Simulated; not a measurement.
# Bi8Pb4, r2SCAN: a self-consistent calculation at fixed positions

Program: an electronic-structure code (development build), plane waves with its own PAW datasets. The cell is a known structure type with other elements put in, then strained and with its atoms displaced. It was generated, and needn't be a real material.

## Input

Lengths are in Å, energies in eV and positions fractional. Keys for the starting density, mixing and convergence are left out.

```yaml
crystal:
  lattice:
    - [-5.980762, 0.015348, -0.090428]
    - [3.14321, 0.036094, 10.133336]
    - [2.976651, 5.41396, 0.068382]
  atoms:
    - { symbol: Bi, position: [0.066214, 0.10276, 0.225096] }
    - { symbol: Bi, position: [0.226829, 0.413365, 0.226417] }
    - { symbol: Bi, position: [0.961191, 0.918444, 0.759868] }
    - { symbol: Bi, position: [0.761404, 0.606454, 0.708225] }
    - { symbol: Bi, position: [0.446748, 0.255039, 0.910341] }
    - { symbol: Bi, position: [0.814889, 0.243799, 0.561619] }
    - { symbol: Bi, position: [0.548389, 0.75713, 0.096222] }
    - { symbol: Bi, position: [0.217256, 0.757162, 0.430258] }
    - { symbol: Pb, position: [0.530459, 0.992219, 0.248316] }
    - { symbol: Pb, position: [0.758647, 0.491971, 0.245218] }
    - { symbol: Pb, position: [0.543614, 0.018134, 0.75587] }
    - { symbol: Pb, position: [0.265444, 0.501909, 0.76706] }
kpoints:
  mp_grid: { grid: [4, 2, 4], shift: [0.5, 0.0, 0.0] }
magnetization:
  spin_polarized: false
scf:
  occupations: { method: gaussian, width: 0.2454 }
  lower_state_search: "off"
hamiltonian:
  pseudopotentials: { kind: paw }
  xc: r2scan
basis:
  ecutwfc: 500
```

## Result

- Free energy: -146965.1101 eV per cell, -12247.0925 eV per atom (its zero depends on the PAW datasets)
- Energy extrapolated to zero smearing: -146964.9984 eV per cell
- Valence electrons: 176
- k-points at the start of the run: 16
- Spin: not polarised

Electrons near each atom are the smooth valence density's integral over a sphere (radii in Å: Bi 1.40, Pb 1.40). The spheres may overlap, only waves up to 11 Å⁻¹ are summed, and the values aren't ionic charges.

| Atom | Electrons |
|---|---|
| Bi 1 | 12.85 |
| Bi 2 | 12.88 |
| Bi 3 | 12.86 |
| Bi 4 | 12.83 |
| Bi 5 | 12.88 |
| Bi 6 | 12.91 |
| Bi 7 | 12.87 |
| Bi 8 | 12.83 |
| Pb 9 | 12.24 |
| Pb 10 | 12.20 |
| Pb 11 | 12.23 |
| Pb 12 | 12.23 |

Long-wave Fourier components of the smooth valence density, as its integral over the cell times exp(-iG·r), in electrons:

| h k l | d, Å | Re | Im |
|---|---|---|---|
| 0 1 0 | 10.084 | 1.70 | -1.49 |
| 0 0 1 | 5.421 | 1.38 | -1.20 |
| 1 -1 0 | 5.106 | -2.56 | 7.56 |
| 1 -1 -1 | 5.095 | 13.0 | -1.85 |
| 1 0 0 | 5.051 | -12.3 | 2.20 |
| 0 2 0 | 5.042 | 14.1 | -0.90 |
| 1 0 -1 | 5.020 | -8.92 | -5.54 |
| 0 1 1 | 4.793 | -1.06 | -2.08 |
| 0 1 -1 | 4.758 | 3.42 | -4.83 |
| 1 -2 -1 | 4.188 | -6.10 | 3.77 |
| 1 -2 0 | 4.182 | -10.8 | 3.39 |
| 1 1 0 | 4.092 | -5.36 | 1.50 |
| 1 1 -1 | 4.065 | 9.04 | 1.69 |
| 0 2 1 | 3.708 | 9.01 | 4.48 |

This state isn't known to be the ground state.
